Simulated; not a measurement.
# Co2Sb2S2, r2SCAN +U: a self-consistent calculation at fixed positions

Program: an electronic-structure code (development build), plane waves with its own PAW datasets. The cell is strained, with displaced atoms. It was generated, and needn't be a real material. It carries a charge of -1 e.

## Input

Lengths are in Å, energies in eV and positions fractional. Keys for the starting density, mixing and convergence are left out.

```yaml
crystal:
  lattice:
    - [5.032277, 0.005599, 0.004038]
    - [0.006724, 6.00081, -0.013979]
    - [0.00299, -0.008618, 3.711826]
  atoms:
    - { symbol: Co, position: [0.243646, 0.034515, 0.986993] }
    - { symbol: Co, position: [0.703593, 0.564215, 0.566481] }
    - { symbol: Sb, position: [0.006035, 0.369061, 0.087852] }
    - { symbol: Sb, position: [0.972425, 0.869267, 0.51515] }
    - { symbol: S, position: [0.446892, 0.66944, 0.951419] }
    - { symbol: S, position: [0.574901, 0.076281, 0.475402] }
kpoints:
  mp_grid: { grid: [4, 3, 5], shift: [0.5, 0.0, 0.0] }
magnetization:
  spin_polarized: false
scf:
  occupations: { method: cold, width: 0.045 }
  lower_state_search: "off"
hamiltonian:
  pseudopotentials: { kind: paw }
  xc: r2scan
  hubbard:
    projectors: all-electron-ortho-atomic
    sites: [{ species: Co, l: d, u_eff: 4.21 }]
total_charge: -1
basis:
  ecutwfc: 500
```

## Result

- Free energy: -25055.2300 eV per cell, -4175.8717 eV per atom (its zero depends on the PAW datasets)
- Energy extrapolated to zero smearing: -25055.2294 eV per cell
- Valence electrons: 77
- k-points at the start of the run: 30
- Spin: not polarised

Electrons near each atom are the smooth valence density's integral over a sphere (radii in Å: Co 1.39, Sb 1.40, S 1.32). The spheres may overlap, only waves up to 11 Å⁻¹ are summed, and the values aren't ionic charges.

| Atom | Electrons |
|---|---|
| Co 1 | 17.08 |
| Co 2 | 17.24 |
| Sb 3 | 13.23 |
| Sb 4 | 13.48 |
| S 5 | 5.60 |
| S 6 | 5.48 |

Eigenvalues of the Hubbard occupation matrices (for one spin):

- Co 1 3d: 0.55 0.64 0.94 0.95 0.96
- Co 2 3d: 0.52 0.69 0.92 0.96 0.96

Long-wave Fourier components of the smooth valence density, as the integral over the cell of the density times exp(-iG·r), in electrons:

| h k l | d, Å | Re | Im |
|---|---|---|---|
| 0 1 0 | 6.001 | 2.85 | 4.77 |
| 1 0 0 | 5.032 | 12.0 | 1.57 |
| 1 1 0 | 3.860 | -5.22 | -26.0 |
| 1 -1 0 | 3.852 | 11.2 | -19.4 |
| 0 0 1 | 3.712 | -0.43 | 2.92 |
| 0 1 -1 | 3.163 | 15.2 | -15.5 |
| 0 1 1 | 3.150 | 1.26 | -17.0 |
| 0 2 0 | 3.000 | 19.1 | -1.29 |
| 1 0 1 | 2.989 | -1.18 | -33.1 |
| 1 0 -1 | 2.985 | 6.45 | -22.0 |
| 1 -1 1 | 2.678 | -4.51 | 16.0 |
| 1 1 -1 | 2.678 | -10.1 | -18.8 |
| 1 1 1 | 2.673 | -4.33 | -12.1 |
| 1 -1 -1 | 2.667 | -19.8 | 1.69 |

This state isn't known to be the ground state. Spin polarisation was switched off, and a magnetic state may lie much lower.
